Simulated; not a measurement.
# NbI, PBE: a self-consistent calculation at fixed positions

Program: an electronic-structure code (development build), plane waves with its own PAW datasets. The cell is a known structure type with other elements put in, at an estimated volume. It was generated, and needn't be a real material.

## Input

Lengths are in Å, energies in eV and positions fractional. Keys for the starting density, mixing and convergence are left out.

```yaml
crystal:
  lattice:
    - [0.0, 3.102924, 3.102924]
    - [3.102924, 0.0, 3.102924]
    - [3.102924, 3.102924, 0.0]
  atoms:
    - { symbol: Nb, position: [0.0, 0.0, 0.0] }
    - { symbol: I, position: [0.5, 0.5, 0.5] }
kpoints:
  mp_grid: { grid: [5, 5, 5], shift: [0.0, 0.0, 0.0] }
magnetization:
  spin_polarized: false
scf:
  occupations: { method: fermi_dirac, width: 0.0149 }
  lower_state_search: "off"
hamiltonian:
  pseudopotentials: { kind: paw }
  xc: pbe
basis:
  ecutwfc: 420
```

## Result

- Free energy: -12062.1906 eV per cell, -6031.0953 eV per atom (its zero depends on the PAW datasets)
- Energy extrapolated to zero smearing: -12062.1854 eV per cell
- Valence electrons: 30
- k-points at the start of the run: 10
- Spin: not polarised

Electrons near each atom are the smooth valence density's integral over a sphere (radii in Å: Nb 1.40, I 1.40). The spheres may overlap, only waves up to 11 Å⁻¹ are summed, and the values aren't ionic charges.

| Atom | Electrons |
|---|---|
| Nb 1 | 11.04 |
| I 2 | 15.06 |

Long-wave Fourier components of the smooth valence density, as its integral over the cell times exp(-iG·r), in electrons:

| h k l | d, Å | Re | Im |
|---|---|---|---|
| 0 0 1 | 3.583 | -3.49 | 0.00 |
| 0 1 0 | 3.583 | -3.49 | 0.00 |
| 1 0 0 | 3.583 | -3.49 | 0.00 |
| 1 1 1 | 3.583 | -3.49 | 0.00 |
| 0 1 1 | 3.103 | 17.3 | 0.00 |
| 1 0 1 | 3.103 | 17.3 | 0.00 |
| 1 1 0 | 3.103 | 17.3 | 0.00 |
| 0 1 -1 | 2.194 | 11.8 | 0.00 |
| 1 0 -1 | 2.194 | 11.8 | 0.00 |
| 1 1 2 | 2.194 | 11.8 | 0.00 |
| 1 -1 0 | 2.194 | 11.8 | 0.00 |
| 1 2 1 | 2.194 | 11.8 | 0.00 |
| 2 1 1 | 2.194 | 11.8 | 0.00 |
| 0 1 2 | 1.871 | -2.60 | 0.00 |

This state isn't known to be the ground state.
